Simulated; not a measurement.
# F5CdSn, r2SCAN: a self-consistent calculation at fixed positions

Program: an electronic-structure code (development build), plane waves with its own PAW datasets. The cell is a crystal's, with a point defect. It was generated, and needn't be a real material.

## Input

Lengths are in Å, energies in eV and positions fractional. Keys for the starting density, mixing and convergence are left out.

```yaml
crystal:
  lattice:
    - [5.301642, 0.036313, -0.040041]
    - [-2.619373, 4.631917, 0.004777]
    - [-0.05693, -3.115855, 4.913018]
  atoms:
    - { symbol: F, position: [0.434683, 0.243066, 0.261097] }
    - { symbol: F, position: [6.7e-05, 0.411246, 0.23026] }
    - { symbol: F, position: [0.823165, 0.832062, 0.256948] }
    - { symbol: F, position: [0.977198, 0.558221, 0.769757] }
    - { symbol: F, position: [0.182343, 0.184652, 0.762456] }
    - { symbol: Cd, position: [0.506074, 0.000586, 0.514774] }
    - { symbol: Sn, position: [0.01127, 0.015058, 0.007879] }
kpoints:
  mp_grid: { grid: [4, 5, 4], shift: [0.0, 0.0, 0.0] }
magnetization:
  spin_polarized: false
scf:
  occupations: { method: fermi_dirac }
  lower_state_search: "off"
hamiltonian:
  pseudopotentials: { kind: paw }
  xc: r2scan
basis:
  ecutwfc: 500
```

## Result

- Free energy: -18356.0604 eV per cell, -2622.2943 eV per atom (its zero depends on the PAW datasets)
- Energy extrapolated to zero smearing: -18356.0293 eV per cell
- Valence electrons: 69
- k-points at the start of the run: 42
- Spin: not polarised

Electrons near each atom are the smooth valence density's integral over a sphere (radii in Å: F 0.96, Cd 1.40, Sn 1.40). The spheres may overlap, only waves up to 11 Å⁻¹ are summed, and the values aren't ionic charges.

| Atom | Electrons |
|---|---|
| F 1 | 6.70 |
| F 2 | 6.73 |
| F 3 | 6.67 |
| F 4 | 6.68 |
| F 5 | 6.69 |
| Cd 6 | 18.26 |
| Sn 7 | 12.41 |

Long-wave Fourier components of the smooth valence density, as its integral over the cell times exp(-iG·r), in electrons:

| h k l | d, Å | Re | Im |
|---|---|---|---|
| 0 0 1 | 4.902 | -4.55 | -5.47 |
| 0 1 -1 | 4.441 | -6.66 | -0.87 |
| 1 0 0 | 4.398 | 6.34 | -1.76 |
| 1 -1 0 | 4.384 | -1.85 | -4.41 |
| 1 0 -1 | 3.948 | 19.2 | -5.12 |
| 0 1 0 | 3.919 | 19.7 | -8.43 |
| 1 -1 1 | 3.870 | 24.1 | -4.12 |
| 0 1 -2 | 2.893 | 25.0 | 8.37 |
| 1 -1 -1 | 2.881 | 19.0 | 3.76 |
| 1 0 1 | 2.857 | 29.0 | 1.77 |
| 1 1 -1 | 2.692 | 9.75 | -2.27 |
| 1 -2 1 | 2.660 | 4.06 | -5.28 |
| 2 -1 0 | 2.650 | 11.8 | 2.13 |
| 1 0 -2 | 2.501 | -14.4 | -0.14 |

This state isn't known to be the ground state.
